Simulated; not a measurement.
# Os2O4, PBE +U: a self-consistent calculation at fixed positions

Program: an electronic-structure code (development build), plane waves with its own PAW datasets. The cell is a known structure type with other elements put in, at an estimated volume. It was generated, and needn't be a real material.

## Input

Lengths are in Å, energies in eV and positions fractional. Keys for the starting density, mixing and convergence are left out.

```yaml
crystal:
  lattice:
    - [4.71399763, 0.0, 0.0]
    - [0.0, 4.71399763, 0.0]
    - [0.0, 0.0, 3.09875424]
  symmetry: { detect: false, time_reversal: true }
  atoms:
    - { symbol: Os, position: [0.0, 0.0, 0.0], spin: 4.0 }
    - { symbol: Os, position: [0.5, 0.5, 0.5], spin: 4.0 }
    - { symbol: O, position: [0.304, 0.304, 0.0] }
    - { symbol: O, position: [0.696, 0.696, 0.0] }
    - { symbol: O, position: [0.804, 0.196, 0.5] }
    - { symbol: O, position: [0.196, 0.804, 0.5] }
kpoints:
  mp_grid: { grid: [4, 4, 6], shift: [0.0, 0.0, 0.5] }
magnetization:
  spin_polarized: true
scf:
  occupations: { method: fermi_dirac }
hamiltonian:
  pseudopotentials: { kind: paw }
  xc: pbe
  hubbard:
    projectors: all-electron-ortho-atomic
    sites: [{ species: Os, l: d, u_eff: 3.02 }]
basis:
  ecutwfc: 420
```

## Result

- Free energy: -25028.8781 eV per cell, -4171.4797 eV per atom (its zero depends on the PAW datasets)
- Energy extrapolated to zero smearing: -25028.8749 eV per cell
- Valence electrons: 56
- k-points at the start of the run: 48
- Spin: collinear
- Total spin moment of the cell: about 0.0 μB

Electrons near each atom are the smooth valence density's integral over a sphere (radii in Å: Os 1.40, O 0.95). The spheres may overlap, only waves up to 11 Å⁻¹ are summed, and the values aren't ionic charges. The spin moments are the program's own, from other spheres that don't overlap.

| Atom | Electrons | Spin moment, μB |
|---|---|---|
| Os 1 | 15.10 | -0.92 |
| Os 2 | 15.10 | 0.92 |
| O 3 | 5.75 | 0.03 |
| O 4 | 5.75 | 0.03 |
| O 5 | 5.75 | -0.03 |
| O 6 | 5.75 | -0.03 |

Long-wave Fourier components of the smooth valence density, as its integral over the cell times exp(-iG·r), in electrons:

| h k l | d, Å | Re | Im |
|---|---|---|---|
| 1 1 0 | 3.333 | 21.6 | 0.00 |
| 1 -1 0 | 3.333 | 21.6 | 0.00 |
| 0 1 1 | 2.589 | 9.88 | 0.00 |
| 0 1 -1 | 2.589 | 9.88 | 0.00 |
| 1 0 1 | 2.589 | 9.88 | 0.00 |
| 1 0 -1 | 2.589 | 9.88 | 0.00 |
| 0 2 0 | 2.357 | 2.19 | 0.00 |
| 2 0 0 | 2.357 | 2.19 | 0.00 |
| 1 1 1 | 2.269 | -12.3 | 0.00 |
| 1 1 -1 | 2.269 | -12.3 | 0.00 |
| 1 -1 1 | 2.269 | 12.3 | 0.00 |
| 1 -1 -1 | 2.269 | 12.3 | 0.00 |
| 1 2 0 | 2.108 | 7.82 | 0.00 |
| 1 -2 0 | 2.108 | -7.82 | 0.00 |

This state isn't known to be the ground state.
